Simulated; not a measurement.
# Tl2Ba3Cl2O5, a composed functional: a self-consistent calculation at fixed positions

Program: an electronic-structure code (development build), plane waves with its own PAW datasets. The cell is strained, with displaced atoms. It was generated, and needn't be a real material.

## Input

Lengths are in Å, energies in eV and positions fractional. Keys for the starting density, mixing and convergence are left out.

```yaml
crystal:
  lattice:
    - [-0.009213, 4.220715, -0.035229]
    - [4.285016, -0.009213, 0.023641]
    - [2.06897, 2.208472, -12.423143]
  atoms:
    - { symbol: Tl, position: [0.58063, 0.586179, 0.833994] }
    - { symbol: Tl, position: [0.417042, 0.430056, 0.164872] }
    - { symbol: Ba, position: [0.004953, 0.992282, 0.999235] }
    - { symbol: Ba, position: [0.160371, 0.173592, 0.674105] }
    - { symbol: Ba, position: [0.834288, 0.841992, 0.329281] }
    - { symbol: Cl, position: [0.713341, 0.712398, 0.580238] }
    - { symbol: Cl, position: [0.303266, 0.286679, 0.420466] }
    - { symbol: O, position: [0.501652, 0.496498, 0.999198] }
    - { symbol: O, position: [0.592405, 0.098165, 0.820055] }
    - { symbol: O, position: [0.098038, 0.58902, 0.821215] }
    - { symbol: O, position: [0.412398, 0.90578, 0.180749] }
    - { symbol: O, position: [0.898277, 0.406, 0.182462] }
kpoints:
  mp_grid: { grid: [4, 4, 2], shift: [0.5, 0.5, 0.5] }
magnetization:
  spin_polarized: false
scf:
  occupations: { method: methfessel_paxton, width: 0.0224 }
  lower_state_search: "off"
hamiltonian:
  pseudopotentials: { kind: paw }
  xc: { exchange: r2scan, correlation: pbe }
basis:
  ecutwfc: 500
```

## Result

- Free energy: -45827.3862 eV per cell, -3818.9488 eV per atom (its zero depends on the PAW datasets)
- Energy extrapolated to zero smearing: -45827.3862 eV per cell
- Valence electrons: 100
- k-points at the start of the run: 16
- Spin: not polarised

Electrons near each atom are the smooth valence density's integral over a sphere (radii in Å: Tl 1.40, Ba 1.40, Cl 1.28, O 0.95). The spheres may overlap, only waves up to 11 Å⁻¹ are summed, and the values aren't ionic charges.

| Atom | Electrons |
|---|---|
| Tl 1 | 11.62 |
| Tl 2 | 11.61 |
| Ba 3 | 7.31 |
| Ba 4 | 7.37 |
| Ba 5 | 7.37 |
| Cl 6 | 6.29 |
| Cl 7 | 6.30 |
| O 8 | 5.76 |
| O 9 | 5.70 |
| O 10 | 5.72 |
| O 11 | 5.70 |
| O 12 | 5.71 |

Long-wave Fourier components of the smooth valence density, as its integral over the cell times exp(-iG·r), in electrons:

| h k l | d, Å | Re | Im |
|---|---|---|---|
| 0 0 1 | 12.415 | 17.4 | 0.16 |
| 0 0 2 | 6.208 | -14.1 | 0.41 |
| 0 1 0 | 4.230 | -12.8 | 0.43 |
| 0 1 1 | 4.215 | -12.0 | 0.35 |
| 1 0 1 | 4.172 | -11.7 | 0.03 |
| 1 0 0 | 4.149 | -13.1 | 0.25 |
| 0 0 3 | 4.138 | -17.8 | 0.06 |
| 0 1 -1 | 3.822 | -4.83 | 0.63 |
| 0 1 2 | 3.788 | -2.95 | 0.78 |
| 1 0 2 | 3.785 | -3.46 | -0.43 |
| 1 0 -1 | 3.735 | -4.41 | -0.74 |
| 0 1 -2 | 3.262 | 7.44 | -0.37 |
| 1 0 3 | 3.243 | 7.93 | 0.55 |
| 0 1 3 | 3.227 | 7.68 | -0.68 |

This state isn't known to be the ground state.
